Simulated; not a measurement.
# O6H6Y2, r2SCAN: a self-consistent calculation at fixed positions

Program: an electronic-structure code (development build), plane waves with its own PAW datasets. The cell comes from a database entry, at a slightly scaled volume.

## Input

Lengths are in Å, energies in eV and positions fractional. Keys for the starting density, mixing and convergence are left out.

```yaml
crystal:
  lattice:
    - [6.235186, 0.0, 0.0]
    - [-3.117593, 5.399834, 0.0]
    - [0.0, 0.0, 3.529388]
  atoms:
    - { symbol: O, position: [0.3958, 0.3116, 0.25] }
    - { symbol: O, position: [0.0842, 0.3958, 0.75] }
    - { symbol: O, position: [0.6884, 0.0842, 0.25] }
    - { symbol: O, position: [0.6042, 0.6884, 0.75] }
    - { symbol: O, position: [0.9158, 0.6042, 0.25] }
    - { symbol: O, position: [0.3116, 0.9158, 0.75] }
    - { symbol: H, position: [0.258456, 0.143656, 0.25] }
    - { symbol: H, position: [0.1148, 0.258456, 0.75] }
    - { symbol: H, position: [0.856344, 0.1148, 0.25] }
    - { symbol: H, position: [0.741544, 0.856344, 0.75] }
    - { symbol: H, position: [0.8852, 0.741544, 0.25] }
    - { symbol: H, position: [0.143656, 0.8852, 0.75] }
    - { symbol: "Y", position: [0.33333, 0.66667, 0.25] }
    - { symbol: "Y", position: [0.66666, 0.33333, 0.75] }
kpoints:
  mp_grid: { grid: [4, 4, 5], shift: [0.0, 0.0, 0.5] }
magnetization:
  spin_polarized: false
scf:
  occupations: { method: fermi_dirac }
  lower_state_search: "off"
hamiltonian:
  pseudopotentials: { kind: paw }
  xc: r2scan
basis:
  ecutwfc: 500
```

## Result

- Free energy: -11240.4242 eV per cell, -802.8874 eV per atom (its zero depends on the PAW datasets)
- Energy extrapolated to zero smearing: -11240.4242 eV per cell
- Valence electrons: 64
- k-points at the start of the run: 12
- Spin: not polarised

Electrons near each atom are the smooth valence density's integral over a sphere (radii in Å: O 0.95, H 0.66, Y 1.40). The spheres may overlap, only waves up to 11 Å⁻¹ are summed, and the values aren't ionic charges.

| Atom | Electrons |
|---|---|
| O 1 | 5.91 |
| O 2 | 5.91 |
| O 3 | 5.91 |
| O 4 | 5.91 |
| O 5 | 5.91 |
| O 6 | 5.91 |
| H 7 | 1.07 |
| H 8 | 1.07 |
| H 9 | 1.07 |
| H 10 | 1.07 |
| H 11 | 1.07 |
| H 12 | 1.07 |
| Y 13 | 8.83 |
| Y 14 | 8.83 |

Long-wave Fourier components of the smooth valence density, as its integral over the cell times exp(-iG·r), in electrons:

| h k l | d, Å | Re | Im |
|---|---|---|---|
| 0 1 0 | 5.400 | -9.82 | 0.00 |
| 1 0 0 | 5.400 | -9.82 | 0.00 |
| 1 -1 0 | 5.400 | -9.82 | 0.00 |
| 1 1 0 | 3.118 | -0.19 | 0.00 |
| 1 -2 0 | 3.118 | -0.19 | 0.00 |
| 2 -1 0 | 3.118 | -0.19 | 0.00 |
| 1 0 1 | 2.954 | -1.04 | 0.00 |
| 1 0 -1 | 2.954 | 1.04 | 0.00 |
| 1 -1 1 | 2.954 | 1.04 | 0.00 |
| 1 -1 -1 | 2.954 | -1.04 | 0.00 |
| 0 1 1 | 2.954 | 1.04 | 0.00 |
| 0 1 -1 | 2.954 | -1.04 | 0.00 |
| 0 2 0 | 2.700 | -5.60 | 0.00 |
| 2 0 0 | 2.700 | -5.60 | 0.00 |

This state isn't known to be the ground state.
